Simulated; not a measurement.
# F12Sb2Mn, PBE: a self-consistent calculation at fixed positions

Program: an electronic-structure code (development build), plane waves with its own PAW datasets. The cell is strained, with displaced atoms. It was generated, and needn't be a real material.

## Input

Lengths are in Å, energies in eV and positions fractional. Keys for the starting density, mixing and convergence are left out.

```yaml
crystal:
  lattice:
    - [5.003717, 0.05819, 0.056931]
    - [2.530462, 4.832402, -0.011602]
    - [0.247901, 2.562872, 8.248929]
  atoms:
    - { symbol: F, position: [0.941662, 0.271924, 0.553483] }
    - { symbol: F, position: [0.050809, 0.743375, 0.412708] }
    - { symbol: F, position: [0.991463, 0.241982, 0.86912] }
    - { symbol: F, position: [0.043919, 0.75752, 0.143699] }
    - { symbol: Sb, position: [0.217322, 0.992987, 0.765845] }
    - { symbol: Sb, position: [0.765958, 0.042998, 0.228363] }
    - { symbol: F, position: [0.514239, 0.782002, 0.931997] }
    - { symbol: F, position: [0.492455, 0.219206, 0.068959] }
    - { symbol: Mn, position: [0.465753, 0.518634, 0.489536] }
    - { symbol: F, position: [0.523225, 0.74682, 0.639069] }
    - { symbol: F, position: [0.51929, 0.25095, 0.356404] }
    - { symbol: F, position: [0.037263, 0.775867, 0.77874] }
    - { symbol: F, position: [0.951518, 0.225729, 0.206865] }
    - { symbol: F, position: [0.426514, 0.213252, 0.693278] }
    - { symbol: F, position: [0.59727, 0.764077, 0.311729] }
kpoints:
  mp_grid: { grid: [4, 4, 2], shift: [0.5, 0.0, 0.5] }
magnetization:
  spin_polarized: false
scf:
  occupations: { method: fermi_dirac }
  lower_state_search: "off"
hamiltonian:
  pseudopotentials: { kind: paw }
  xc: pbe
basis:
  ecutwfc: 420
```

## Result

- Free energy: -26562.1160 eV per cell, -1770.8077 eV per atom (its zero depends on the PAW datasets)
- Energy extrapolated to zero smearing: -26561.9812 eV per cell
- Valence electrons: 129
- k-points at the start of the run: 16
- Spin: not polarised

Electrons near each atom are the smooth valence density's integral over a sphere (radii in Å: F 0.96, Sb 1.40, Mn 1.40). The spheres may overlap, only waves up to 11 Å⁻¹ are summed, and the values aren't ionic charges.

| Atom | Electrons |
|---|---|
| F 1 | 6.70 |
| F 2 | 6.81 |
| F 3 | 6.83 |
| F 4 | 6.78 |
| Sb 5 | 14.83 |
| Sb 6 | 15.85 |
| F 7 | 6.78 |
| F 8 | 6.87 |
| Mn 9 | 14.57 |
| F 10 | 6.71 |
| F 11 | 6.84 |
| F 12 | 6.79 |
| F 13 | 6.95 |
| F 14 | 6.76 |
| F 15 | 6.74 |

Long-wave Fourier components of the smooth valence density, as the integral over the cell of the density times exp(-iG·r), in electrons:

| h k l | d, Å | Re | Im |
|---|---|---|---|
| 0 0 1 | 8.267 | -12.2 | -2.45 |
| 0 1 1 | 4.625 | 14.5 | -0.59 |
| 0 1 0 | 4.599 | 15.4 | -0.70 |
| 1 1 0 | 4.402 | 18.3 | 0.64 |
| 1 0 0 | 4.383 | -8.03 | -0.36 |
| 1 1 1 | 4.199 | 17.9 | -6.00 |
| 0 0 2 | 4.133 | -17.6 | 1.74 |
| 1 0 -1 | 4.048 | -13.2 | 0.32 |
| 1 0 1 | 3.718 | 36.4 | 1.02 |
| 0 1 2 | 3.640 | -40.7 | -1.69 |
| 1 1 -1 | 3.634 | -37.7 | 3.99 |
| 0 1 -1 | 3.602 | 20.2 | -4.11 |
| 1 1 2 | 3.313 | 10.9 | -1.35 |
| 1 0 -2 | 3.174 | -18.3 | -1.79 |

This state isn't known to be the ground state. Spin polarisation was switched off, and a magnetic state may lie much lower.
